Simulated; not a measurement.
# Co2CrGa, revPBE with spin-orbit coupling: a self-consistent calculation at fixed positions

Program: an electronic-structure code (development build), plane waves with its own PAW datasets. The cell is strained, with displaced atoms. It was generated, and needn't be a real material.

## Input

Lengths are in Å, energies in eV and positions fractional. Keys for the starting density, mixing and convergence are left out.

```yaml
crystal:
  lattice:
    - [0.019777, 2.86202, 2.863888]
    - [2.891978, -0.006072, 2.889736]
    - [2.88858, 2.884471, -0.002674]
  atoms:
    - { symbol: Co, position: [0.24986, 0.253267, 0.244409], spin: 3, spin_axis: [0.70761, 0.7066, -0.00066] }
    - { symbol: Co, position: [0.748483, 0.749365, 0.756409], spin: 3, spin_axis: [0.70761, 0.7066, -0.00066] }
    - { symbol: Cr, position: [0.007011, 0.982757, 0.00854], spin: 3, spin_axis: [0.70761, 0.7066, -0.00066] }
    - { symbol: Ga, position: [0.500486, 0.501412, 0.496903] }
kpoints:
  mp_grid: { grid: [6, 5, 5], shift: [0.5, 0.0, 0.0] }
magnetization:
  noncollinear: true
  spin_orbit: true
scf:
  occupations: { method: fermi_dirac }
hamiltonian:
  pseudopotentials: { kind: paw_fr }
  xc: revpbe
basis:
  ecutwfc: 420
```

## Result

- Free energy: -17428.3418 eV per cell, -4357.0855 eV per atom (its zero depends on the PAW datasets)
- Energy extrapolated to zero smearing: -17428.2812 eV per cell
- Valence electrons: 61
- k-points at the start of the run: 150
- Spin: spinor wavefunctions
- Total spin moment of the cell: about (2.2, 2.2, 0.0) μB

Electrons near each atom are the smooth valence density's integral over a sphere (radii in Å: Co 1.39, Cr 1.40, Ga 1.40). The spheres may overlap, only waves up to 11 Å⁻¹ are summed, and the values aren't ionic charges. The spin moments are the program's own, under a smooth weight round each atom that overlaps its neighbours', so an atom can show some of a neighbour's spin and they needn't add up to the total.

| Atom | Electrons | Spin moment (x, y, z), μB |
|---|---|---|
| Co 1 | 16.88 | 0.54, 0.54, 0.00 |
| Co 2 | 16.88 | 0.53, 0.53, 0.00 |
| Cr 3 | 13.52 | 1.07, 1.07, 0.00 |
| Ga 4 | 12.47 | -0.03, -0.03, 0.00 |

Long-wave Fourier components of the smooth valence density, as the integral over the cell of the density times exp(-iG·r), in electrons:

| h k l | d, Å | Re | Im |
|---|---|---|---|
| 0 1 0 | 3.337 | 0.03 | 1.18 |
| 0 0 1 | 3.332 | 1.41 | -0.73 |
| 1 1 1 | 3.328 | -0.15 | 0.04 |
| 1 0 0 | 3.297 | 0.28 | -0.41 |
| 0 1 1 | 2.880 | -6.69 | 0.87 |
| 1 1 0 | 2.878 | -6.71 | 0.56 |
| 1 0 1 | 2.876 | -6.72 | -0.82 |
| 0 1 -1 | 2.045 | 33.1 | 0.77 |
| 1 2 1 | 2.044 | 33.1 | 0.52 |
| 1 1 2 | 2.041 | 33.1 | -0.26 |
| 1 -1 0 | 2.029 | 32.9 | -0.71 |
| 1 0 -1 | 2.028 | 32.9 | 0.06 |
| 2 1 1 | 2.024 | 32.9 | -0.20 |
| 1 2 0 | 1.743 | -0.20 | 1.08 |

This state isn't known to be the ground state.
